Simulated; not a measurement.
# K2Ag2Eu2S6, r2SCAN: a self-consistent calculation at fixed positions

Program: an electronic-structure code (development build), plane waves with its own PAW datasets. The cell is a known structure type with other elements put in, at an estimated volume. It was generated, and needn't be a real material.

## Input

Lengths are in Å, energies in eV and positions fractional. Keys for the starting density, mixing and convergence are left out.

```yaml
crystal:
  lattice:
    - [4.1241257, 0.0, 0.0]
    - [2.06206285, -7.10935158, 0.0]
    - [0.0, 0.0, -10.59313175]
  atoms:
    - { symbol: K, position: [0.74013, 0.51974, 0.75] }
    - { symbol: K, position: [0.25987, 0.48026, 0.25] }
    - { symbol: Ag, position: [0.4537, 0.0926, 0.75] }
    - { symbol: Ag, position: [0.5463, 0.9074, 0.25] }
    - { symbol: Eu, position: [0.0, 0.0, 0.0] }
    - { symbol: Eu, position: [0.0, 0.0, 0.5] }
    - { symbol: S, position: [0.06374, 0.87252, 0.75] }
    - { symbol: S, position: [0.93626, 0.12748, 0.25] }
    - { symbol: S, position: [0.37303, 0.25394, 0.96115] }
    - { symbol: S, position: [0.62697, 0.74606, 0.46115] }
    - { symbol: S, position: [0.62697, 0.74606, 0.03885] }
    - { symbol: S, position: [0.37303, 0.25394, 0.53885] }
kpoints:
  mp_grid: { grid: [5, 3, 2], shift: [0.5, 0.5, 0.5] }
magnetization:
  spin_polarized: false
scf:
  occupations: { method: gaussian, width: 0.0793 }
  lower_state_search: standard
hamiltonian:
  pseudopotentials: { kind: paw }
  xc: r2scan
basis:
  ecutwfc: 500
```

## Result

- Free energy: -41288.9534 eV per cell, -3440.7461 eV per atom (its zero depends on the PAW datasets)
- Valence electrons: 126
- Spin: not polarised

Electrons near each atom are the smooth valence density's integral over a sphere (radii in Å: K 1.40, Ag 1.40, Eu 1.40, S 1.32). The spheres may overlap, only waves up to 11 Å⁻¹ are summed, and the values aren't ionic charges.

| Atom | Electrons |
|---|---|
| K 1 | 7.80 |
| K 2 | 7.80 |
| Ag 3 | 18.10 |
| Ag 4 | 18.10 |
| Eu 5 | 14.67 |
| Eu 6 | 14.67 |
| S 7 | 5.32 |
| S 8 | 5.32 |
| S 9 | 5.29 |
| S 10 | 5.29 |
| S 11 | 5.29 |
| S 12 | 5.29 |

Long-wave Fourier components of the smooth valence density, as its integral over the cell times exp(-iG·r), in electrons:

| h k l | d, Å | Re | Im |
|---|---|---|---|
| 0 1 0 | 7.109 | 50.2 | 0.00 |
| 0 1 1 | 5.903 | 14.4 | 0.00 |
| 0 1 -1 | 5.903 | -14.4 | 0.00 |
| 0 0 2 | 5.297 | -12.5 | 0.00 |
| 0 1 2 | 4.247 | 5.63 | 0.00 |
| 0 1 -2 | 4.247 | 5.63 | 0.00 |
| 1 0 0 | 3.961 | -9.43 | 0.00 |
| 1 1 0 | 3.961 | -9.42 | 0.00 |
| 1 0 1 | 3.710 | 1.69 | 0.00 |
| 1 0 -1 | 3.710 | -1.69 | 0.00 |
| 1 1 1 | 3.710 | -1.68 | 0.00 |
| 1 1 -1 | 3.710 | 1.68 | 0.00 |
| 0 2 0 | 3.555 | 30.3 | 0.00 |
| 0 2 1 | 3.370 | 21.2 | 0.00 |

This state isn't known to be the ground state.
